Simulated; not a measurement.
# LaBAl2Ru2, PBE0: a self-consistent calculation at fixed positions

Program: an electronic-structure code (development build), plane waves with its own PAW datasets. The cell is strained, with displaced atoms. It was generated, and needn't be a real material.

## Input

Lengths are in Å, energies in eV and positions fractional. Keys for the starting density, mixing and convergence are left out.

```yaml
crystal:
  lattice:
    - [4.014931, 0.022831, -0.012565]
    - [0.022831, 4.292855, 0.075941]
    - [-0.016895, 0.102107, 5.717328]
  atoms:
    - { symbol: La, position: [0.018946, 0.983692, 0.469598] }
    - { symbol: B, position: [0.987628, 0.005132, 0.02002] }
    - { symbol: Al, position: [0.445605, 0.528646, 0.294606] }
    - { symbol: Al, position: [0.501182, 0.49567, 0.758318] }
    - { symbol: Ru, position: [0.953939, 0.518639, 0.992528] }
    - { symbol: Ru, position: [0.444904, 0.007961, 0.011302] }
kpoints:
  mp_grid: { grid: [3, 3, 2], shift: [0, 0, 0] }
magnetization:
  spin_polarized: false
scf:
  occupations: { method: fermi_dirac }
hamiltonian:
  pseudopotentials: { kind: paw }
  xc: pbe0
basis:
  ecutwfc: 420
```

## Result

The hybrid ran on the mesh above. Its free energy and density were then corrected to a 5×4×3 mesh, by adding the change that a PBE run showed between the two meshes.

- Free energy: -19248.2167 eV per cell, -3208.0361 eV per atom (its zero depends on the PAW datasets)
- Valence electrons: 52
- k-points at the start of the run: 10
- Spin: not polarised

Electrons near each atom are the smooth valence density's integral over a sphere (radii in Å: La 1.40, B 1.15, Al 1.40, Ru 1.40). The spheres may overlap, only waves up to 11 Å⁻¹ are summed, and the values aren't ionic charges.

| Atom | Electrons |
|---|---|
| La 1 | 8.26 |
| B 2 | 3.40 |
| Al 3 | 2.35 |
| Al 4 | 2.57 |
| Ru 5 | 15.52 |
| Ru 6 | 15.65 |

Long-wave Fourier components of the smooth valence density, as its integral over the cell times exp(-iG·r), in electrons:

| h k l | d, Å | Re | Im |
|---|---|---|---|
| 0 0 1 | 5.715 | 21.8 | -2.10 |
| 0 1 0 | 4.291 | 5.71 | 1.67 |
| 1 0 0 | 4.015 | 5.73 | -1.66 |
| 0 1 1 | 3.491 | -2.83 | -2.44 |
| 0 1 -1 | 3.374 | -3.00 | 2.59 |
| 1 0 -1 | 3.295 | -1.87 | 0.12 |
| 1 0 1 | 3.275 | -3.34 | 0.21 |
| 1 1 0 | 2.948 | -12.4 | -4.43 |
| 1 -1 0 | 2.915 | -11.5 | -7.90 |
| 0 0 2 | 2.857 | 22.0 | 0.88 |
| 1 1 1 | 2.641 | -18.5 | -4.41 |
| 1 -1 -1 | 2.628 | -17.3 | -5.54 |
| 1 1 -1 | 2.599 | -18.0 | -3.34 |
| 1 -1 1 | 2.567 | -16.9 | -6.21 |

This state isn't known to be the ground state.
